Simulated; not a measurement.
# Zn3Si2Dy, PBE: a self-consistent calculation at fixed positions

Program: an electronic-structure code (development build), plane waves with its own PAW datasets. The cell is a known structure type with other elements put in, then strained and with its atoms displaced. It was generated, and needn't be a real material.

## Input

Lengths are in Å, energies in eV and positions fractional. Keys for the starting density, mixing and convergence are left out.

```yaml
crystal:
  lattice:
    - [5.786341, 0.003978, 0.009408]
    - [-2.889725, 4.990086, -0.000741]
    - [0.005581, 0.002715, 3.430204]
  atoms:
    - { symbol: Zn, position: [0.522132, 0.032276, 0.57131] }
    - { symbol: Zn, position: [0.506054, 0.52415, 0.523245] }
    - { symbol: Zn, position: [0.072576, 0.534285, 0.452575] }
    - { symbol: Si, position: [0.348179, 0.680956, 0.984718] }
    - { symbol: Si, position: [0.615252, 0.394146, 0.013011] }
    - { symbol: Dy, position: [0.00626, 0.983139, 0.992035] }
kpoints:
  mp_grid: { grid: [4, 4, 5], shift: [0.0, 0.0, 0.5] }
magnetization:
  spin_polarized: true
scf:
  occupations: { method: fermi_dirac }
hamiltonian:
  pseudopotentials: { kind: paw }
  xc: pbe
basis:
  ecutwfc: 420
```

## Result

- Free energy: -21831.6696 eV per cell, -3638.6116 eV per atom (its zero depends on the PAW datasets)
- Energy extrapolated to zero smearing: -21831.5711 eV per cell
- Valence electrons: 64
- k-points at the start of the run: 42
- Spin: collinear
- Total spin moment of the cell: about 4.7 μB

Electrons near each atom are the smooth valence density's integral over a sphere (radii in Å: Zn 1.40, Si 1.40, Dy 1.40). The spheres may overlap, only waves up to 11 Å⁻¹ are summed, and the values aren't ionic charges. The spin moments are the program's own, from other spheres that don't overlap.

| Atom | Electrons | Spin moment, μB |
|---|---|---|
| Zn 1 | 11.53 | -0.01 |
| Zn 2 | 12.24 | 0.00 |
| Zn 3 | 11.69 | 0.00 |
| Si 4 | 4.01 | 0.00 |
| Si 5 | 3.89 | 0.00 |
| Dy 6 | 17.80 | 4.64 |

Long-wave Fourier components of the smooth valence density, as its integral over the cell times exp(-iG·r), in electrons:

| h k l | d, Å | Re | Im |
|---|---|---|---|
| 1 0 0 | 5.009 | 1.66 | -3.76 |
| 1 -1 0 | 5.003 | 5.32 | 0.29 |
| 0 1 0 | 4.992 | 2.98 | 4.20 |
| 0 0 1 | 3.430 | -8.93 | 3.32 |
| 2 -1 0 | 2.893 | 7.18 | 2.62 |
| 1 1 0 | 2.887 | 8.01 | 6.96 |
| 1 -2 0 | 2.883 | 5.55 | -6.62 |
| 1 0 1 | 2.835 | 17.7 | -4.79 |
| 1 -1 1 | 2.832 | 19.1 | -3.67 |
| 0 1 1 | 2.829 | 20.1 | 5.43 |
| 1 -1 -1 | 2.826 | 17.9 | -4.68 |
| 1 0 -1 | 2.825 | 20.6 | 7.75 |
| 0 1 -1 | 2.825 | 18.3 | -5.11 |
| 2 0 0 | 2.505 | 30.0 | -9.49 |

This state isn't known to be the ground state. An open f shell has many self-consistent states, and a run often ends in a higher one.
